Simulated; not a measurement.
# S4Cs2Pd3, r2SCAN: a self-consistent calculation at fixed positions

Program: an electronic-structure code (development build), plane waves with its own PAW datasets. The cell is strained, with displaced atoms. It was generated, and needn't be a real material.

## Input

Lengths are in Å, energies in eV and positions fractional. Keys for the starting density, mixing and convergence are left out.

```yaml
crystal:
  lattice:
    - [3.180796, 0.116823, 5.39581]
    - [2.977408, -6.980295, -0.033365]
    - [3.196459, 0.07225, -5.403568]
  atoms:
    - { symbol: S, position: [0.541327, 0.217838, 0.236621] }
    - { symbol: S, position: [0.245295, 0.216072, 0.581077] }
    - { symbol: S, position: [0.417151, 0.786118, 0.74667] }
    - { symbol: S, position: [0.773777, 0.789172, 0.431855] }
    - { symbol: Cs, position: [0.176514, 0.659713, 0.169519] }
    - { symbol: Cs, position: [0.849112, 0.328877, 0.854533] }
    - { symbol: Pd, position: [0.47469, 0.00329, 0.476679] }
    - { symbol: Pd, position: [0.986357, 0.987062, 0.526777] }
    - { symbol: Pd, position: [0.535347, 0.989556, 0.038235] }
kpoints:
  mp_grid: { grid: [4, 3, 4], shift: [0.5, 0.5, 0.5] }
magnetization:
  spin_polarized: false
scf:
  occupations: { method: gaussian, width: 0.21 }
  lower_state_search: "off"
hamiltonian:
  pseudopotentials: { kind: paw }
  xc: r2scan
basis:
  ecutwfc: 500
```

## Result

- Free energy: -35959.5697 eV per cell, -3995.5077 eV per atom (its zero depends on the PAW datasets)
- Energy extrapolated to zero smearing: -35959.5697 eV per cell
- Valence electrons: 96
- k-points at the start of the run: 24
- Spin: not polarised

Electrons near each atom are the smooth valence density's integral over a sphere (radii in Å: S 1.32, Cs 1.40, Pd 1.40). The spheres may overlap, only waves up to 11 Å⁻¹ are summed, and the values aren't ionic charges.

| Atom | Electrons |
|---|---|
| S 1 | 5.49 |
| S 2 | 5.31 |
| S 3 | 5.37 |
| S 4 | 5.66 |
| Cs 5 | 6.68 |
| Cs 6 | 6.68 |
| Pd 7 | 17.59 |
| Pd 8 | 17.49 |
| Pd 9 | 17.49 |

Long-wave Fourier components of the smooth valence density, as the integral over the cell of the density times exp(-iG·r), in electrons:

| h k l | d, Å | Re | Im |
|---|---|---|---|
| 0 1 0 | 7.065 | 46.8 | 1.72 |
| 1 0 -1 | 5.399 | -11.7 | -4.21 |
| 1 0 0 | 5.206 | -16.4 | 0.56 |
| 0 0 1 | 5.203 | -16.9 | -3.46 |
| 0 1 1 | 5.040 | -16.8 | -3.90 |
| 1 1 0 | 5.015 | -16.5 | 3.39 |
| 1 -1 -1 | 4.308 | -20.6 | -0.52 |
| 1 1 -1 | 4.273 | -20.2 | -6.92 |
| 1 -1 0 | 3.674 | -17.8 | 1.60 |
| 0 1 -1 | 3.662 | -19.1 | 1.51 |
| 0 2 0 | 3.533 | 22.8 | 3.38 |
| 0 2 1 | 3.495 | -17.0 | -3.23 |
| 1 2 0 | 3.478 | -17.7 | 3.94 |
| 1 1 1 | 3.184 | 6.04 | 7.67 |

This state isn't known to be the ground state.
